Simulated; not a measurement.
# Cr2O2Cl2, PBE0: a self-consistent calculation at fixed positions

Program: an electronic-structure code (development build), plane waves with its own PAW datasets. The cell is a known structure type with other elements put in, then strained and with its atoms displaced. It was generated, and needn't be a real material.

## Input

Lengths are in Å, energies in eV and positions fractional. Keys for the starting density, mixing and convergence are left out.

```yaml
crystal:
  lattice:
    - [3.440574, 0.002894, 0.013603]
    - [0.002421, 3.184705, 0.048108]
    - [0.029438, 0.124437, 8.327652]
  atoms:
    - { symbol: Cr, position: [0.208878, 0.216583, 0.117969], spin: 3.0 }
    - { symbol: Cr, position: [0.712212, 0.720097, 0.908775], spin: 3.0 }
    - { symbol: O, position: [0.244323, 0.743386, 0.960195], spin: 0.0 }
    - { symbol: O, position: [0.769955, 0.283512, 0.023393], spin: 0.0 }
    - { symbol: Cl, position: [0.236448, 0.751176, 0.313902], spin: 0.0 }
    - { symbol: Cl, position: [0.736663, 0.259947, 0.671535], spin: 0.0 }
kpoints:
  mp_grid: { grid: [5, 6, 2], shift: [0, 0, 0] }
magnetization:
  spin_polarized: true
scf:
  occupations: { method: fermi_dirac }
  lower_state_search: full
hamiltonian:
  pseudopotentials: { kind: paw }
  xc: pbe0
basis:
  ecutwfc: 420
```

## Result

- Free energy: -10051.9869 eV per cell, -1675.3311 eV per atom (its zero depends on the PAW datasets)
- Valence electrons: 54
- Spin: collinear
- Total spin moment of the cell: about 0.0 μB

Electrons near each atom are the smooth valence density's integral over a sphere (radii in Å: Cr 1.40, O 0.95, Cl 1.28). The spheres may overlap, only waves up to 11 Å⁻¹ are summed, and the values aren't ionic charges. The spin moments are the program's own, from other spheres that don't overlap.

| Atom | Electrons | Spin moment, μB |
|---|---|---|
| Cr 1 | 14.33 | -2.12 |
| Cr 2 | 15.30 | 2.06 |
| O 3 | 6.00 | 0.06 |
| O 4 | 6.07 | -0.03 |
| Cl 5 | 6.34 | 0.00 |
| Cl 6 | 6.22 | -0.02 |

Long-wave Fourier components of the smooth valence density, as its integral over the cell times exp(-iG·r), in electrons:

| h k l | d, Å | Re | Im |
|---|---|---|---|
| 0 0 1 | 8.325 | 26.3 | -1.27 |
| 0 0 2 | 4.162 | 8.84 | -0.62 |
| 1 0 0 | 3.441 | 1.02 | 0.01 |
| 1 0 1 | 3.188 | -15.6 | -2.81 |
| 0 1 0 | 3.184 | -1.18 | 0.17 |
| 1 0 -1 | 3.171 | 16.9 | 4.21 |
| 0 1 1 | 3.004 | -7.51 | -1.09 |
| 0 1 -1 | 2.944 | 5.40 | 3.63 |
| 0 0 3 | 2.775 | 6.42 | 3.68 |
| 1 0 2 | 2.662 | -8.38 | -0.27 |
| 1 0 -2 | 2.642 | 8.21 | 7.12 |
| 0 1 2 | 2.566 | -24.2 | -0.79 |
| 0 1 -2 | 2.493 | 20.8 | 4.73 |
| 1 1 0 | 2.338 | -2.31 | -7.50 |

This state isn't known to be the ground state. A hybrid can settle in a wrong state on a partly filled d or f shell, so these values are doubtful.
